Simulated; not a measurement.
# Mg4Te4, a composed functional: a self-consistent calculation at fixed positions

Program: an electronic-structure code (development build), plane waves with its own PAW datasets. The cell is strained, with displaced atoms. It was generated, and needn't be a real material.

## Input

Lengths are in Å, energies in eV and positions fractional. Keys for the starting density, mixing and convergence are left out.

```yaml
crystal:
  lattice:
    - [6.751897, 3.895621, -0.009983]
    - [-2.261805, 3.914973, -0.012357]
    - [0.001933, -0.022126, 7.400174]
  atoms:
    - { symbol: Mg, position: [0.195163, 0.527347, 0.982974] }
    - { symbol: Mg, position: [0.682045, 0.968036, 0.010307] }
    - { symbol: Mg, position: [0.320549, 0.015464, 0.502624] }
    - { symbol: Mg, position: [0.831018, 0.500765, 0.470031] }
    - { symbol: Te, position: [0.133984, 0.513, 0.364181] }
    - { symbol: Te, position: [0.661262, 0.939897, 0.355227] }
    - { symbol: Te, position: [0.367017, 0.963025, 0.90424] }
    - { symbol: Te, position: [0.815736, 0.53117, 0.871922] }
kpoints:
  mp_grid: { grid: [1, 3, 2], shift: [0, 0, 0] }
magnetization:
  spin_polarized: false
scf:
  occupations: { method: fermi_dirac }
hamiltonian:
  pseudopotentials: { kind: paw }
  xc:
    exchange: pbe
    correlation: pbe
    exx: { coeff: 0.445, omega: 0.232 }
basis:
  ecutwfc: 420
```

## Result

The hybrid ran on the mesh above. Its free energy and density were then corrected to a 3×4×3 mesh, by adding the change that a PBE run showed between the two meshes.

- Free energy: -35655.7689 eV per cell, -4456.9711 eV per atom (its zero depends on the PAW datasets)
- Valence electrons: 104
- k-points at the start of the run: 4
- Spin: not polarised

Electrons near each atom are the smooth valence density's integral over a sphere (radii in Å: Mg 1.40, Te 1.40). The spheres may overlap, only waves up to 11 Å⁻¹ are summed, and the values aren't ionic charges.

| Atom | Electrons |
|---|---|
| Mg 1 | 8.92 |
| Mg 2 | 9.22 |
| Mg 3 | 8.72 |
| Mg 4 | 9.05 |
| Te 5 | 14.29 |
| Te 6 | 14.33 |
| Te 7 | 14.34 |
| Te 8 | 14.27 |

Long-wave Fourier components of the smooth valence density, as its integral over the cell times exp(-iG·r), in electrons:

| h k l | d, Å | Re | Im |
|---|---|---|---|
| 1 0 0 | 7.795 | -2.09 | 3.61 |
| 0 0 1 | 7.400 | 3.73 | -4.89 |
| 1 0 -1 | 5.374 | -7.37 | 2.69 |
| 1 0 1 | 5.360 | -5.21 | -2.55 |
| 0 1 0 | 4.521 | -1.00 | 13.3 |
| 1 -1 0 | 3.912 | -34.4 | 1.74 |
| 1 1 0 | 3.910 | -42.1 | -3.02 |
| 2 0 0 | 3.898 | -35.5 | -0.06 |
| 0 1 -1 | 3.868 | 1.43 | 5.41 |
| 0 1 1 | 3.849 | 3.18 | 2.78 |
| 0 0 2 | 3.700 | 29.1 | 46.5 |
| 1 1 -1 | 3.466 | -18.6 | -2.16 |
| 1 -1 1 | 3.463 | 21.5 | 4.78 |
| 1 -1 -1 | 3.454 | -25.1 | 2.73 |

This state isn't known to be the ground state.
